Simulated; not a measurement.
# Pt2K2, r2SCAN: a self-consistent calculation at fixed positions

Program: an electronic-structure code (development build), plane waves with its own PAW datasets. The cell is a known structure type with other elements put in, then strained and with its atoms displaced. It was generated, and needn't be a real material.

## Input

Lengths are in Å, energies in eV and positions fractional. Keys for the starting density, mixing and convergence are left out.

```yaml
crystal:
  lattice:
    - [2.550118, 4.441694, -0.082739]
    - [-2.376395, 4.341395, -0.09531]
    - [0.013473, -0.110176, 5.333318]
  atoms:
    - { symbol: Pt, position: [0.005593, 0.985738, 0.003723] }
    - { symbol: Pt, position: [0.989323, 0.009246, 0.514732] }
    - { symbol: K, position: [0.318957, 0.349438, 0.246237] }
    - { symbol: K, position: [0.656107, 0.674738, 0.762488] }
kpoints:
  mp_grid: { grid: [4, 4, 4], shift: [0.0, 0.5, 0.5] }
magnetization:
  spin_polarized: false
scf:
  occupations: { method: fermi_dirac }
  lower_state_search: "off"
hamiltonian:
  pseudopotentials: { kind: paw }
  xc: r2scan
basis:
  ecutwfc: 500
```

## Result

- Free energy: -28158.1756 eV per cell, -7039.5439 eV per atom (its zero depends on the PAW datasets)
- Energy extrapolated to zero smearing: -28158.1060 eV per cell
- Valence electrons: 54
- k-points at the start of the run: 32
- Spin: not polarised

Electrons near each atom are the smooth valence density's integral over a sphere (radii in Å: Pt 1.40, K 1.40). The spheres may overlap, only waves up to 11 Å⁻¹ are summed, and the values aren't ionic charges.

| Atom | Electrons |
|---|---|
| Pt 1 | 16.92 |
| Pt 2 | 16.90 |
| K 3 | 7.91 |
| K 4 | 7.91 |

Long-wave Fourier components of the smooth valence density, as its integral over the cell times exp(-iG·r), in electrons:

| h k l | d, Å | Re | Im |
|---|---|---|---|
| 0 0 1 | 5.330 | 0.79 | 1.04 |
| 1 1 0 | 4.386 | 21.9 | 0.88 |
| 1 0 0 | 4.369 | 21.9 | -0.05 |
| 0 1 0 | 4.221 | 21.0 | 0.95 |
| 1 1 -1 | 3.457 | -10.1 | -0.60 |
| 1 0 -1 | 3.404 | 9.60 | -1.07 |
| 1 0 1 | 3.355 | -9.95 | -0.89 |
| 0 1 -1 | 3.350 | 9.09 | 0.50 |
| 1 1 1 | 3.321 | 9.38 | 1.13 |
| 0 1 1 | 3.269 | -9.41 | 3.52 |
| 0 0 2 | 2.665 | 10.3 | -1.76 |
| 2 1 0 | 2.560 | 26.7 | 1.56 |
| 1 2 0 | 2.471 | 25.5 | 0.23 |
| 1 -1 0 | 2.462 | 25.2 | 1.24 |

This state isn't known to be the ground state.
